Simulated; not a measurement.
# ErCuSi3, PBE: a self-consistent calculation at fixed positions

Program: an electronic-structure code (development build), plane waves with its own PAW datasets. The cell is a known structure type with other elements put in, at an estimated volume. It was generated, and needn't be a real material.

## Input

Lengths are in Å, energies in eV and positions fractional. Keys for the starting density, mixing and convergence are left out.

```yaml
crystal:
  lattice:
    - [0.0, 4.12991461, 0.0]
    - [4.12991461, 0.0, 0.0]
    - [2.06495781, 2.06495781, -5.03655405]
  atoms:
    - { symbol: Er, position: [0.1336, 0.1336, 0.7328] }
    - { symbol: Cu, position: [0.5204, 0.5204, 0.9592] }
    - { symbol: Si, position: [0.8827, 0.3827, 0.2346] }
    - { symbol: Si, position: [0.3827, 0.8827, 0.2346] }
    - { symbol: Si, position: [0.7515, 0.7515, 0.497] }
kpoints:
  mp_grid: { grid: [5, 5, 4], shift: [0.5, 0.5, 0.5] }
magnetization:
  spin_polarized: true
scf:
  occupations: { method: fermi_dirac, width: 0.0233 }
hamiltonian:
  pseudopotentials: { kind: paw }
  xc: pbe
basis:
  ecutwfc: 420
```

## Result

- Free energy: -20621.4090 eV per cell, -4124.2818 eV per atom (its zero depends on the PAW datasets)
- Energy extrapolated to zero smearing: -20621.3980 eV per cell
- Valence electrons: 53
- k-points at the start of the run: 30
- Spin: collinear
- Total spin moment of the cell: about 2.5 μB

Electrons near each atom are the smooth valence density's integral over a sphere (radii in Å: Er 1.40, Cu 1.40, Si 1.40). The spheres may overlap, only waves up to 11 Å⁻¹ are summed, and the values aren't ionic charges. The spin moments are the program's own, from other spheres that don't overlap.

| Atom | Electrons | Spin moment, μB |
|---|---|---|
| Er 1 | 19.94 | 2.45 |
| Cu 2 | 18.83 | -0.01 |
| Si 3 | 3.44 | 0.00 |
| Si 4 | 3.44 | 0.00 |
| Si 5 | 3.64 | 0.00 |

Long-wave Fourier components of the smooth valence density, as its integral over the cell times exp(-iG·r), in electrons:

| h k l | d, Å | Re | Im |
|---|---|---|---|
| 0 0 1 | 5.037 | 12.5 | 17.5 |
| 0 1 0 | 3.821 | -4.77 | -8.41 |
| 0 1 1 | 3.821 | -4.77 | 8.42 |
| 1 0 0 | 3.821 | -4.77 | -8.41 |
| 1 0 1 | 3.821 | -4.77 | 8.42 |
| 1 1 1 | 2.920 | 27.6 | 0.00 |
| 1 -1 0 | 2.920 | 27.6 | 0.00 |
| 0 1 2 | 2.605 | -23.2 | 3.22 |
| 0 1 -1 | 2.605 | -23.2 | -3.22 |
| 1 0 2 | 2.605 | -23.2 | 3.22 |
| 1 0 -1 | 2.605 | -23.2 | -3.22 |
| 1 -1 1 | 2.526 | 10.8 | 17.2 |
| 1 -1 -1 | 2.526 | 10.8 | -17.2 |
| 1 1 0 | 2.526 | 10.8 | -17.2 |

This state isn't known to be the ground state. An open f shell has many self-consistent states, and a run often ends in a higher one.
